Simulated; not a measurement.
# In4O12B4, PBE: a self-consistent calculation at fixed positions

Program: an electronic-structure code (development build), plane waves with its own PAW datasets. The cell is a slab in vacuum. It was generated, and needn't be a real material.

## Input

Lengths are in Å, energies in eV and positions fractional. Keys for the starting density, mixing and convergence are left out.

```yaml
crystal:
  lattice:
    - [4.813191, 0.0, 0.0]
    - [2.435863, -4.217691, 0.0]
    - [0.0, 0.0, 23.51009747]
  atoms:
    - { symbol: In, position: [0.842286, 0.878043, 0.36751575] }
    - { symbol: In, position: [0.490378, 0.561694, 0.5855983] }
    - { symbol: In, position: [0.164345, 0.235776, 0.47719446] }
    - { symbol: In, position: [0.828562, 0.915835, 0.69349028] }
    - { symbol: O, position: [0.510624, 0.905239, 0.3103077] }
    - { symbol: O, position: [0.110738, 0.599936, 0.52683923] }
    - { symbol: O, position: [0.898645, 0.224792, 0.31379342] }
    - { symbol: O, position: [0.559943, 0.904404, 0.53521544] }
    - { symbol: O, position: [0.209185, 0.482136, 0.31081353] }
    - { symbol: O, position: [0.850628, 0.160723, 0.53021397] }
    - { symbol: O, position: [0.21786, 0.848142, 0.42102646] }
    - { symbol: O, position: [0.874878, 0.506548, 0.6397258] }
    - { symbol: O, position: [0.795477, 0.574493, 0.41898423] }
    - { symbol: O, position: [0.427073, 0.225751, 0.64118048] }
    - { symbol: O, position: [0.539278, 0.253746, 0.41842851] }
    - { symbol: O, position: [0.147429, 0.967517, 0.6416149] }
    - { symbol: B, position: [0.201423, 0.193963, 0.30650972] }
    - { symbol: B, position: [0.837282, 0.914634, 0.53091421] }
    - { symbol: B, position: [0.546765, 0.545721, 0.42108495] }
    - { symbol: B, position: [0.155008, 0.232786, 0.63816704] }
kpoints:
  mp_grid: { grid: [4, 4, 1], shift: [0.0, 0.5, 0.0] }
magnetization:
  spin_polarized: false
scf:
  occupations: { method: fermi_dirac }
hamiltonian:
  pseudopotentials: { kind: paw }
  xc: pbe
basis:
  ecutwfc: 420
efield:
  axis: 3
  dipole_correction: true
```

## Result

- Free energy: -29827.1945 eV per cell, -1491.3597 eV per atom (its zero depends on the PAW datasets)
- Energy extrapolated to zero smearing: -29827.0801 eV per cell
- Valence electrons: 136
- k-points at the start of the run: 8
- Spin: not polarised

Electrons near each atom are the smooth valence density's integral over a sphere (radii in Å: In 1.40, O 0.95, B 1.15). The spheres may overlap, only waves up to 11 Å⁻¹ are summed, and the values aren't ionic charges.

| Atom | Electrons |
|---|---|
| In 1 | 11.79 |
| In 2 | 11.44 |
| In 3 | 11.59 |
| In 4 | 11.48 |
| O 5 | 5.68 |
| O 6 | 5.86 |
| O 7 | 5.67 |
| O 8 | 5.89 |
| O 9 | 5.62 |
| O 10 | 6.04 |
| O 11 | 5.76 |
| O 12 | 5.90 |
| O 13 | 6.03 |
| O 14 | 5.96 |
| O 15 | 5.83 |
| O 16 | 5.96 |
| B 17 | 4.72 |
| B 18 | 5.87 |
| B 19 | 5.04 |
| B 20 | 6.18 |

Long-wave Fourier components of the smooth valence density, as the integral over the cell of the density times exp(-iG·r), in electrons:

| h k l | d, Å | Re | Im |
|---|---|---|---|
| 0 0 1 | 23.510 | -96.6 | -2.08 |
| 0 0 2 | 11.755 | 18.3 | 0.55 |
| 0 0 3 | 7.837 | 27.3 | 2.72 |
| 0 0 4 | 5.878 | -17.4 | -2.26 |
| 0 0 5 | 4.702 | -10.2 | -2.62 |
| 0 1 0 | 4.218 | 9.51 | -0.13 |
| 1 1 0 | 4.193 | -6.12 | 7.30 |
| 1 0 0 | 4.168 | 7.89 | 6.05 |
| 0 1 1 | 4.151 | -4.92 | 2.41 |
| 0 1 -1 | 4.151 | -0.58 | 0.24 |
| 1 1 1 | 4.128 | 0.51 | 3.11 |
| 1 1 -1 | 4.128 | 5.14 | -6.30 |
| 1 0 1 | 4.104 | -6.17 | -2.38 |
| 1 0 -1 | 4.104 | -0.91 | -0.58 |

This state isn't known to be the ground state.
